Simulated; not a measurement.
# NaBi4As3, HSE06: a self-consistent calculation at fixed positions

Program: an electronic-structure code (development build), plane waves with its own PAW datasets. The cell is a known structure type with other elements put in, then strained and with its atoms displaced. It was generated, and needn't be a real material.

## Input

Lengths are in Å, energies in eV and positions fractional. Keys for the starting density, mixing and convergence are left out.

```yaml
crystal:
  lattice:
    - [2.449515, 4.166216, 0.031453]
    - [-2.370568, 4.120636, 0.015505]
    - [0.013878, -2.693956, 11.82207]
  atoms:
    - { symbol: Na, position: [0.495611, 0.502395, 0.52301] }
    - { symbol: Bi, position: [0.092534, 0.031073, 0.286389] }
    - { symbol: Bi, position: [0.942669, 0.856472, 0.708214] }
    - { symbol: Bi, position: [0.354555, 0.309907, 0.889488] }
    - { symbol: Bi, position: [0.701711, 0.685813, 0.079996] }
    - { symbol: As, position: [0.20842, 0.257735, 0.673979] }
    - { symbol: As, position: [0.785129, 0.763136, 0.33141] }
    - { symbol: As, position: [0.021819, 0.972414, 0.998329] }
kpoints:
  mp_grid: { grid: [3, 3, 1], shift: [0, 0, 0] }
magnetization:
  spin_polarized: false
scf:
  occupations: { method: fermi_dirac }
hamiltonian:
  pseudopotentials: { kind: paw }
  xc: hse06
basis:
  ecutwfc: 420
```

## Result

The hybrid ran on the mesh above. Its free energy and density were then corrected to a 4×5×2 mesh, by adding the change that a PBE run showed between the two meshes.

- Free energy: -65656.9033 eV per cell, -8207.1129 eV per atom (its zero depends on the PAW datasets)
- Valence electrons: 114
- k-points at the start of the run: 5
- Spin: not polarised

Electrons near each atom are the smooth valence density's integral over a sphere (radii in Å: Na 1.40, Bi 1.40, As 1.40). The spheres may overlap, only waves up to 11 Å⁻¹ are summed, and the values aren't ionic charges.

| Atom | Electrons |
|---|---|
| Na 1 | 8.17 |
| Bi 2 | 12.81 |
| Bi 3 | 12.91 |
| Bi 4 | 12.88 |
| Bi 5 | 12.76 |
| As 6 | 14.22 |
| As 7 | 13.99 |
| As 8 | 13.88 |

Long-wave Fourier components of the smooth valence density, as its integral over the cell times exp(-iG·r), in electrons:

| h k l | d, Å | Re | Im |
|---|---|---|---|
| 0 0 1 | 11.837 | 8.64 | 3.78 |
| 0 0 2 | 5.918 | -6.60 | -0.51 |
| 1 0 0 | 4.177 | 19.2 | -2.09 |
| 1 1 -1 | 4.109 | 22.3 | 2.70 |
| 0 1 0 | 4.104 | 13.4 | 8.06 |
| 1 0 -1 | 4.077 | -16.9 | 2.93 |
| 1 1 0 | 4.045 | -6.37 | 6.28 |
| 0 1 -1 | 4.024 | -13.3 | 7.24 |
| 0 0 3 | 3.946 | 37.5 | 1.73 |
| 1 0 1 | 3.814 | 25.1 | -1.24 |
| 0 1 1 | 3.746 | 29.2 | -5.25 |
| 1 1 -2 | 3.738 | 27.5 | -4.51 |
| 1 0 -2 | 3.598 | -16.3 | 6.21 |
| 1 1 1 | 3.596 | -15.8 | -2.87 |

This state isn't known to be the ground state.
